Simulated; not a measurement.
# Ce2MnN3, PBE: a self-consistent calculation at fixed positions

Program: an electronic-structure code (development build), plane waves with its own PAW datasets. The cell matches entry 1005058 of the Crystallography Open Database, at 1.013 times its volume per atom.

## Input

Lengths are in Å, energies in eV and positions fractional. Keys for the starting density, mixing and convergence are left out.

```yaml
crystal:
  lattice:
    - [-1.88282175, 1.72946221, 6.25613936]
    - [1.88282175, -1.72946221, 6.25613936]
    - [1.88282175, 1.72946221, -6.25613936]
  atoms:
    - { symbol: Ce, position: [0.35332, 0.35332, 0.0] }
    - { symbol: Ce, position: [0.64668, 0.64668, 0.0] }
    - { symbol: Mn, position: [0.0, 0.0, 0.0] }
    - { symbol: "N", position: [0.0, 0.5, 0.5] }
    - { symbol: "N", position: [0.1638, 0.1638, 0.0] }
    - { symbol: "N", position: [0.8362, 0.8362, 0.0] }
kpoints:
  mp_grid: { grid: [5, 5, 7], shift: [0.5, 0.0, 0.0] }
magnetization:
  spin_polarized: true
scf:
  occupations: { method: cold, width: 0.1251 }
hamiltonian:
  pseudopotentials: { kind: paw }
  xc: pbe
basis:
  ecutwfc: 420
```

## Result

- Free energy: -18209.4134 eV per cell, -3034.9022 eV per atom (its zero depends on the PAW datasets)
- Energy extrapolated to zero smearing: -18209.4105 eV per cell
- Valence electrons: 54
- k-points at the start of the run: 88
- Spin: collinear
- Total spin moment of the cell: about 2.0 μB

Electrons near each atom are the smooth valence density's integral over a sphere (radii in Å: Ce 1.40, Mn 1.40, N 1.02). The spheres may overlap, only waves up to 11 Å⁻¹ are summed, and the values aren't ionic charges. The spin moments are the program's own, from other spheres that don't overlap.

| Atom | Electrons | Spin moment, μB |
|---|---|---|
| Ce 1 | 9.46 | -0.12 |
| Ce 2 | 9.46 | -0.12 |
| Mn 3 | 15.33 | 1.93 |
| N 4 | 5.00 | 0.03 |
| N 5 | 4.82 | 0.01 |
| N 6 | 4.82 | 0.01 |

Long-wave Fourier components of the smooth valence density, as its integral over the cell times exp(-iG·r), in electrons:

| h k l | d, Å | Re | Im |
|---|---|---|---|
| 1 1 -1 | 6.256 | 8.82 | 0.00 |
| 0 1 0 | 3.606 | 4.35 | 0.00 |
| 1 0 -1 | 3.606 | 4.35 | 0.00 |
| 0 1 -1 | 3.334 | 11.9 | 0.00 |
| 1 0 0 | 3.334 | 11.9 | 0.00 |
| 2 2 -2 | 3.128 | 1.86 | 0.00 |
| 1 2 -1 | 2.795 | 7.63 | 0.00 |
| 2 1 -2 | 2.795 | 7.63 | 0.00 |
| 1 2 -2 | 2.663 | 13.2 | 0.00 |
| 2 1 -1 | 2.663 | 13.2 | 0.00 |
| 0 0 1 | 2.547 | 18.7 | 0.00 |
| 1 -1 0 | 2.547 | 18.7 | 0.00 |
| 0 2 -1 | 2.359 | 1.99 | 0.00 |
| 1 1 0 | 2.359 | 1.99 | 0.00 |

This state isn't known to be the ground state. An open f shell has many self-consistent states, and a run often ends in a higher one.
